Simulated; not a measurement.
# Ba2CaMoO6, PBE +U: a self-consistent calculation at fixed positions

Program: an electronic-structure code (development build), plane waves with its own PAW datasets. The cell is strained, with displaced atoms. It was generated, and needn't be a real material.

## Input

Lengths are in Å, energies in eV and positions fractional. Keys for the starting density, mixing and convergence are left out.

```yaml
crystal:
  lattice:
    - [-0.058494, 4.107287, 4.082054]
    - [4.064445, -0.050764, 4.074325]
    - [4.07901, 4.114122, -0.065329]
  atoms:
    - { symbol: Ba, position: [0.285638, 0.2208, 0.221239] }
    - { symbol: Ba, position: [0.755328, 0.751315, 0.744118] }
    - { symbol: Ca, position: [0.972453, 0.978527, 0.015661] }
    - { symbol: Mo, position: [0.482077, 0.527352, 0.498461] }
    - { symbol: O, position: [0.729858, 0.280078, 0.273631] }
    - { symbol: O, position: [0.251991, 0.729705, 0.286657] }
    - { symbol: O, position: [0.288492, 0.714393, 0.72113] }
    - { symbol: O, position: [0.728265, 0.273463, 0.708473] }
    - { symbol: O, position: [0.276071, 0.27125, 0.716235] }
    - { symbol: O, position: [0.710931, 0.738257, 0.255363] }
kpoints:
  mp_grid: { grid: [4, 4, 4], shift: [0.5, 0.5, 0.5] }
magnetization:
  spin_polarized: false
scf:
  occupations: { method: gaussian, width: 0.1057 }
  lower_state_search: "off"
hamiltonian:
  pseudopotentials: { kind: paw }
  xc: pbe
  hubbard:
    projectors: all-electron-ortho-atomic
    sites: [{ species: Mo, l: d, u: 1.76, j: 0.59 }]
basis:
  ecutwfc: 420
```

## Result

- Free energy: -22085.2285 eV per cell, -2208.5228 eV per atom (its zero depends on the PAW datasets)
- Energy extrapolated to zero smearing: -22085.2285 eV per cell
- Valence electrons: 80
- k-points at the start of the run: 32
- Spin: not polarised

Electrons near each atom are the smooth valence density's integral over a sphere (radii in Å: Ba 1.40, Ca 1.40, Mo 1.40, O 0.95). The spheres may overlap, only waves up to 11 Å⁻¹ are summed, and the values aren't ionic charges.

| Atom | Electrons |
|---|---|
| Ba 1 | 7.41 |
| Ba 2 | 7.39 |
| Ca 3 | 8.91 |
| Mo 4 | 14.86 |
| O 5 | 5.73 |
| O 6 | 5.79 |
| O 7 | 5.93 |
| O 8 | 5.75 |
| O 9 | 5.72 |
| O 10 | 5.85 |

Eigenvalues of the Hubbard occupation matrices (for one spin):

- Mo 4 4d: 0.39 0.39 0.40 0.43 0.43

Long-wave Fourier components of the smooth valence density, as its integral over the cell times exp(-iG·r), in electrons:

| h k l | d, Å | Re | Im |
|---|---|---|---|
| 0 0 1 | 4.786 | -7.81 | -0.98 |
| 1 0 0 | 4.775 | -9.12 | 0.36 |
| 0 1 0 | 4.763 | -6.44 | 2.69 |
| 1 1 1 | 4.685 | -9.85 | 1.59 |
| 1 0 1 | 4.136 | 16.8 | 2.10 |
| 1 1 0 | 4.110 | 16.5 | 2.02 |
| 0 1 1 | 4.100 | 17.3 | -3.03 |
| 0 1 -1 | 2.936 | 11.1 | 1.09 |
| 1 0 -1 | 2.929 | 10.9 | 2.19 |
| 1 -1 0 | 2.928 | 10.8 | 1.51 |
| 1 1 2 | 2.896 | 11.3 | 2.51 |
| 2 1 1 | 2.895 | 10.9 | -0.88 |
| 1 2 1 | 2.877 | 10.5 | 1.20 |
| 1 -1 1 | 2.503 | 0.00 | -1.69 |

This state isn't known to be the ground state.
